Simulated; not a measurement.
# InFMg3, PBE: a self-consistent calculation at fixed positions

Program: an electronic-structure code (development build), plane waves with its own PAW datasets. The cell is disordered. It was generated, and needn't be a real material.

## Input

Lengths are in Å, energies in eV and positions fractional. Keys for the starting density, mixing and convergence are left out.

```yaml
crystal:
  lattice:
    - [4.319294, -0.052092, -0.525009]
    - [0.121043, 4.950514, -0.078404]
    - [0.05786, -0.831589, 4.114985]
  atoms:
    - { symbol: In, position: [0.348201, 0.701497, 0.294335] }
    - { symbol: F, position: [0.086412, 0.957256, 0.648375] }
    - { symbol: Mg, position: [0.746336, 0.746045, 0.848391] }
    - { symbol: Mg, position: [0.689186, 0.175159, 0.366809] }
    - { symbol: Mg, position: [0.21921, 0.381973, 0.713442] }
kpoints:
  mp_grid: { grid: [4, 4, 5], shift: [0.5, 0.5, 0.5] }
magnetization:
  spin_polarized: false
scf:
  occupations: { method: fermi_dirac }
  lower_state_search: "off"
hamiltonian:
  pseudopotentials: { kind: paw }
  xc: pbe
basis:
  ecutwfc: 420
```

## Result

- Free energy: -12176.3487 eV per cell, -2435.2697 eV per atom (its zero depends on the PAW datasets)
- Energy extrapolated to zero smearing: -12176.3158 eV per cell
- Valence electrons: 50
- k-points at the start of the run: 40
- Spin: not polarised

Electrons near each atom are the smooth valence density's integral over a sphere (radii in Å: In 1.40, F 0.96, Mg 1.40). The spheres may overlap, only waves up to 11 Å⁻¹ are summed, and the values aren't ionic charges.

| Atom | Electrons |
|---|---|
| In 1 | 11.75 |
| F 2 | 6.74 |
| Mg 3 | 9.16 |
| Mg 4 | 9.06 |
| Mg 5 | 9.22 |

Long-wave Fourier components of the smooth valence density, as its integral over the cell times exp(-iG·r), in electrons:

| h k l | d, Å | Re | Im |
|---|---|---|---|
| 0 1 0 | 4.839 | 0.31 | 6.71 |
| 1 0 0 | 4.329 | -2.07 | -3.38 |
| 0 0 1 | 4.081 | -8.71 | 4.17 |
| 0 1 -1 | 3.509 | -4.14 | 8.15 |
| 1 -1 0 | 3.239 | 2.81 | 9.28 |
| 1 1 0 | 3.214 | 4.59 | 5.46 |
| 1 0 -1 | 3.132 | -2.26 | -6.71 |
| 1 1 -1 | 2.842 | -9.84 | 13.6 |
| 0 1 1 | 2.836 | -3.62 | 5.22 |
| 1 0 1 | 2.829 | 2.12 | 15.1 |
| 1 -1 1 | 2.623 | 9.45 | 19.3 |
| 1 -1 -1 | 2.458 | 3.50 | -20.4 |
| 0 2 0 | 2.419 | -10.3 | -0.08 |
| 0 2 -1 | 2.308 | 12.1 | -4.63 |

This state isn't known to be the ground state.
